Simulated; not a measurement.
# BiLa3, r2SCAN: a self-consistent calculation at fixed positions

Program: an electronic-structure code (development build), plane waves with its own PAW datasets. The cell is a known structure type with other elements put in, at an estimated volume. It was generated, and needn't be a real material.

## Input

Lengths are in Å, energies in eV and positions fractional. Keys for the starting density, mixing and convergence are left out.

```yaml
crystal:
  lattice:
    - [5.077896, 0.0, 0.0]
    - [0.0, 5.077896, 0.0]
    - [0.0, 0.0, 5.077896]
  atoms:
    - { symbol: Bi, position: [0.0, 0.0, 0.0] }
    - { symbol: La, position: [0.0, 0.5, 0.5] }
    - { symbol: La, position: [0.5, 0.0, 0.5] }
    - { symbol: La, position: [0.5, 0.5, 0.0] }
kpoints:
  mp_grid: { grid: [4, 4, 4], shift: [0.5, 0.5, 0.5] }
magnetization:
  spin_polarized: false
scf:
  occupations: { method: fermi_dirac }
  lower_state_search: "off"
hamiltonian:
  pseudopotentials: { kind: paw }
  xc: r2scan
basis:
  ecutwfc: 500
```

## Result

- Free energy: -31207.6098 eV per cell, -7801.9025 eV per atom (its zero depends on the PAW datasets)
- Energy extrapolated to zero smearing: -31207.5299 eV per cell
- Valence electrons: 48
- k-points at the start of the run: 4
- Spin: not polarised

Electrons near each atom are the smooth valence density's integral over a sphere (radii in Å: Bi 1.40, La 1.40). The spheres may overlap, only waves up to 11 Å⁻¹ are summed, and the values aren't ionic charges.

| Atom | Electrons |
|---|---|
| Bi 1 | 12.96 |
| La 2 | 8.30 |
| La 3 | 8.30 |
| La 4 | 8.30 |

Long-wave Fourier components of the smooth valence density, as its integral over the cell times exp(-iG·r), in electrons:

| h k l | d, Å | Re | Im |
|---|---|---|---|
| 0 0 1 | 5.078 | 4.30 | 0.00 |
| 0 1 0 | 5.078 | 4.30 | 0.00 |
| 1 0 0 | 5.078 | 4.30 | 0.00 |
| 0 1 1 | 3.591 | 4.35 | 0.00 |
| 0 1 -1 | 3.591 | 4.35 | 0.00 |
| 1 0 1 | 3.591 | 4.35 | 0.00 |
| 1 0 -1 | 3.591 | 4.35 | 0.00 |
| 1 1 0 | 3.591 | 4.35 | 0.00 |
| 1 -1 0 | 3.591 | 4.35 | 0.00 |
| 1 1 1 | 2.932 | 19.0 | 0.00 |
| 1 1 -1 | 2.932 | 19.0 | 0.00 |
| 1 -1 1 | 2.932 | 19.0 | 0.00 |
| 1 -1 -1 | 2.932 | 19.0 | 0.00 |
| 0 0 2 | 2.539 | 14.9 | 0.00 |

This state isn't known to be the ground state.
